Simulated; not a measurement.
# Fe3Si, PBE: a self-consistent calculation at fixed positions

Program: an electronic-structure code (development build), plane waves with its own PAW datasets. The cell is strained, with displaced atoms. It was generated, and needn't be a real material.

## Input

Lengths are in Å, energies in eV and positions fractional. Keys for the starting density, mixing and convergence are left out.

```yaml
crystal:
  lattice:
    - [0.077609, 2.851439, 2.800136]
    - [2.855622, 0.033082, 2.844663]
    - [2.847029, 2.887373, 0.041675]
  atoms:
    - { symbol: Fe, position: [0.460112, 0.523624, 0.496838] }
    - { symbol: Fe, position: [0.209348, 0.264357, 0.264607] }
    - { symbol: Fe, position: [0.704089, 0.74482, 0.795727] }
    - { symbol: Si, position: [0.033511, 0.050818, 0.941446] }
kpoints:
  mp_grid: { grid: [6, 6, 6], shift: [0.5, 0.5, 0.5] }
magnetization:
  spin_polarized: false
scf:
  occupations: { method: gaussian, width: 0.0212 }
  lower_state_search: "off"
hamiltonian:
  pseudopotentials: { kind: paw }
  xc: pbe
basis:
  ecutwfc: 420
```

## Result

- Free energy: -14076.8509 eV per cell, -3519.2127 eV per atom (its zero depends on the PAW datasets)
- Energy extrapolated to zero smearing: -14076.8493 eV per cell
- Valence electrons: 52
- k-points at the start of the run: 108
- Spin: not polarised

Electrons near each atom are the smooth valence density's integral over a sphere (radii in Å: Fe 1.40, Si 1.40). The spheres may overlap, only waves up to 11 Å⁻¹ are summed, and the values aren't ionic charges.

| Atom | Electrons |
|---|---|
| Fe 1 | 16.17 |
| Fe 2 | 16.20 |
| Fe 3 | 16.28 |
| Si 4 | 4.04 |

Long-wave Fourier components of the smooth valence density, as its integral over the cell times exp(-iG·r), in electrons:

| h k l | d, Å | Re | Im |
|---|---|---|---|
| 1 1 1 | 3.317 | -11.1 | -1.75 |
| 0 1 0 | 3.267 | -12.1 | 1.37 |
| 0 0 1 | 3.252 | -8.43 | -0.15 |
| 1 0 0 | 3.197 | -10.6 | -3.36 |
| 1 0 1 | 2.852 | -10.5 | 1.32 |
| 0 1 1 | 2.811 | -9.70 | 3.45 |
| 1 1 0 | 2.801 | -9.61 | -4.72 |
| 1 1 2 | 2.027 | 25.1 | -1.07 |
| 1 2 1 | 2.015 | 25.3 | 0.18 |
| 0 1 -1 | 2.000 | 24.5 | 1.23 |
| 2 1 1 | 1.997 | 23.6 | 8.36 |
| 1 -1 0 | 1.978 | 23.3 | 8.09 |
| 1 0 -1 | 1.954 | 22.4 | 9.08 |
| 2 1 2 | 1.731 | -5.34 | -2.55 |

This state isn't known to be the ground state.
